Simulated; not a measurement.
# Mg3Tb, r2SCAN0: a self-consistent calculation at fixed positions

Program: an electronic-structure code (development build), plane waves with its own PAW datasets. The cell is a known structure type with other elements put in, at an estimated volume. It was generated, and needn't be a real material.

## Input

Lengths are in Å, energies in eV and positions fractional. Keys for the starting density, mixing and convergence are left out.

```yaml
crystal:
  lattice:
    - [0.0, 3.714324, 3.714324]
    - [3.714324, 0.0, 3.714324]
    - [3.714324, 3.714324, 0.0]
  atoms:
    - { symbol: Mg, position: [0.25, 0.25, 0.25] }
    - { symbol: Mg, position: [0.75, 0.75, 0.75] }
    - { symbol: Mg, position: [0.5, 0.5, 0.5] }
    - { symbol: Tb, position: [0.0, 0.0, 0.0] }
kpoints:
  mp_grid: { grid: [3, 3, 3], shift: [0, 0, 0] }
magnetization:
  spin_polarized: false
scf:
  occupations: { method: fermi_dirac }
hamiltonian:
  pseudopotentials: { kind: paw }
  xc: r2scan0
basis:
  ecutwfc: 500
```

## Result

The hybrid ran on the mesh above. Its free energy and density were then corrected to a 4×4×4 mesh, by adding the change that an r2SCAN run showed between the two meshes.

- Free energy: -15726.2862 eV per cell, -3931.5716 eV per atom (its zero depends on the PAW datasets)
- Valence electrons: 49
- Spin: not polarised

Electrons near each atom are the smooth valence density's integral over a sphere (radii in Å: Mg 1.40, Tb 1.40). The spheres may overlap, only waves up to 11 Å⁻¹ are summed, and the values aren't ionic charges.

| Atom | Electrons |
|---|---|
| Mg 1 | 8.93 |
| Mg 2 | 8.93 |
| Mg 3 | 8.83 |
| Tb 4 | 16.64 |

Long-wave Fourier components of the smooth valence density, as its integral over the cell times exp(-iG·r), in electrons:

| h k l | d, Å | Re | Im |
|---|---|---|---|
| 0 0 1 | 4.289 | 6.09 | 0.00 |
| 0 1 0 | 4.289 | 6.03 | 0.00 |
| 1 0 0 | 4.289 | 6.06 | 0.00 |
| 1 1 1 | 4.289 | 6.06 | 0.00 |
| 0 1 1 | 3.714 | 5.40 | 0.00 |
| 1 0 1 | 3.714 | 5.39 | 0.00 |
| 1 1 0 | 3.714 | 5.39 | 0.00 |
| 0 1 -1 | 2.626 | 30.1 | 0.00 |
| 1 0 -1 | 2.626 | 30.1 | 0.00 |
| 1 1 2 | 2.626 | 30.1 | 0.00 |
| 1 2 1 | 2.626 | 30.0 | 0.00 |
| 1 -1 0 | 2.626 | 30.0 | 0.00 |
| 2 1 1 | 2.626 | 30.1 | 0.00 |
| 0 1 2 | 2.240 | 2.69 | 0.00 |

This state isn't known to be the ground state.
